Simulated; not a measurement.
# RbB2O5Fe, PBE: a self-consistent calculation at fixed positions

Program: an electronic-structure code (development build), plane waves with its own PAW datasets. The cell is a known structure type with other elements put in, then strained and with its atoms displaced. It was generated, and needn't be a real material.

## Input

Lengths are in Å, energies in eV and positions fractional. Keys for the starting density, mixing and convergence are left out.

```yaml
crystal:
  lattice:
    - [3.317687, 4.782317, -0.004658]
    - [3.436326, -4.866264, -0.083911]
    - [0.496271, -0.03964, -4.068006]
  atoms:
    - { symbol: Rb, position: [0.991572, 0.005077, 0.992999] }
    - { symbol: B, position: [0.480046, 0.871846, 0.610793] }
    - { symbol: B, position: [0.130091, 0.497079, 0.412989] }
    - { symbol: O, position: [0.232597, 0.753906, 0.504499] }
    - { symbol: O, position: [0.545007, 0.102403, 0.790656] }
    - { symbol: O, position: [0.916685, 0.449566, 0.24416] }
    - { symbol: O, position: [0.67866, 0.771317, 0.507163] }
    - { symbol: O, position: [0.265723, 0.347657, 0.44682] }
    - { symbol: Fe, position: [0.580326, 0.418359, 0.528218] }
kpoints:
  mp_grid: { grid: [4, 3, 5], shift: [0.0, 0.5, 0.5] }
magnetization:
  spin_polarized: false
scf:
  occupations: { method: fermi_dirac }
  lower_state_search: "off"
hamiltonian:
  pseudopotentials: { kind: paw }
  xc: pbe
basis:
  ecutwfc: 420
```

## Result

- Free energy: -10898.6068 eV per cell, -1210.9563 eV per atom (its zero depends on the PAW datasets)
- Energy extrapolated to zero smearing: -10898.4162 eV per cell
- Valence electrons: 61
- k-points at the start of the run: 31
- Spin: not polarised

Electrons near each atom are the smooth valence density's integral over a sphere (radii in Å: Rb 1.40, B 1.15, O 0.95, Fe 1.40). The spheres may overlap, only waves up to 11 Å⁻¹ are summed, and the values aren't ionic charges.

| Atom | Electrons |
|---|---|
| Rb 1 | 7.49 |
| B 2 | 3.75 |
| B 3 | 4.58 |
| O 4 | 5.82 |
| O 5 | 5.62 |
| O 6 | 5.71 |
| O 7 | 5.67 |
| O 8 | 5.85 |
| Fe 9 | 15.82 |

Long-wave Fourier components of the smooth valence density, as its integral over the cell times exp(-iG·r), in electrons:

| h k l | d, Å | Re | Im |
|---|---|---|---|
| 0 1 0 | 5.557 | -9.15 | -4.17 |
| 1 0 0 | 5.441 | -8.90 | 3.66 |
| 1 -1 0 | 4.823 | 4.17 | -6.53 |
| 0 0 1 | 4.061 | -23.4 | 1.17 |
| 0 1 1 | 3.485 | 18.5 | 7.27 |
| 1 0 1 | 3.422 | 14.5 | -10.6 |
| 1 1 0 | 3.346 | 5.56 | 2.41 |
| 1 -1 -1 | 3.131 | -7.51 | 3.90 |
| 1 0 -1 | 3.109 | 17.3 | 11.8 |
| 0 1 -1 | 3.105 | 17.1 | -10.1 |
| 1 -1 1 | 3.082 | -1.61 | 4.33 |
| 1 -2 0 | 2.924 | 4.34 | 10.5 |
| 2 -1 0 | 2.873 | 2.26 | 11.9 |
| 0 2 0 | 2.779 | 5.05 | 13.7 |

This state isn't known to be the ground state.
